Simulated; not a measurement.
# SrPdSn3, r2SCAN: a self-consistent calculation at fixed positions

Program: an electronic-structure code (development build), plane waves with its own PAW datasets. The cell is strained, with displaced atoms. It was generated, and needn't be a real material.

## Input

Lengths are in Å, energies in eV and positions fractional. Keys for the starting density, mixing and convergence are left out.

```yaml
crystal:
  lattice:
    - [0.00036, 4.918886, 0.016744]
    - [4.890215, 0.00036, -0.04256]
    - [2.495178, 2.439995, -5.754119]
  atoms:
    - { symbol: Sr, position: [0.02398, 0.031456, 0.971617] }
    - { symbol: Pd, position: [0.642737, 0.633604, 0.752904] }
    - { symbol: Sn, position: [0.7365, 0.23335, 0.545076] }
    - { symbol: Sn, position: [0.239483, 0.720478, 0.50299] }
    - { symbol: Sn, position: [0.388882, 0.411688, 0.186447] }
kpoints:
  mp_grid: { grid: [4, 4, 3], shift: [0.0, 0.5, 0.0] }
magnetization:
  spin_polarized: false
scf:
  occupations: { method: methfessel_paxton, width: 0.2226 }
  lower_state_search: "off"
hamiltonian:
  pseudopotentials: { kind: paw }
  xc: r2scan
basis:
  ecutwfc: 500
```

## Result

- Free energy: -28659.3591 eV per cell, -5731.8718 eV per atom (its zero depends on the PAW datasets)
- Energy extrapolated to zero smearing: -28659.3591 eV per cell
- Valence electrons: 70
- k-points at the start of the run: 24
- Spin: not polarised

Electrons near each atom are the smooth valence density's integral over a sphere (radii in Å: Sr 1.40, Pd 1.40, Sn 1.40). The spheres may overlap, only waves up to 11 Å⁻¹ are summed, and the values aren't ionic charges.

| Atom | Electrons |
|---|---|
| Sr 1 | 7.96 |
| Pd 2 | 17.40 |
| Sn 3 | 12.23 |
| Sn 4 | 12.22 |
| Sn 5 | 12.30 |

Long-wave Fourier components of the smooth valence density, as its integral over the cell times exp(-iG·r), in electrons:

| h k l | d, Å | Re | Im |
|---|---|---|---|
| 0 0 1 | 5.740 | -10.7 | 9.94 |
| 1 0 0 | 4.532 | -11.1 | 3.64 |
| 0 1 1 | 4.527 | -9.66 | -3.62 |
| 1 0 1 | 4.510 | -17.3 | -3.74 |
| 0 1 0 | 4.471 | -13.3 | 3.90 |
| 1 1 1 | 3.468 | 8.99 | -3.79 |
| 1 -1 0 | 3.467 | 8.99 | 2.09 |
| 0 1 2 | 3.039 | 9.06 | 0.50 |
| 1 0 -1 | 3.030 | 18.1 | -1.33 |
| 1 0 2 | 3.010 | 16.0 | -1.24 |
| 1 -1 -1 | 2.991 | 22.0 | -3.11 |
| 0 1 -1 | 2.989 | 12.6 | -2.20 |
| 1 1 2 | 2.978 | 26.0 | 3.00 |
| 1 1 0 | 2.959 | 20.5 | -1.78 |

This state isn't known to be the ground state.
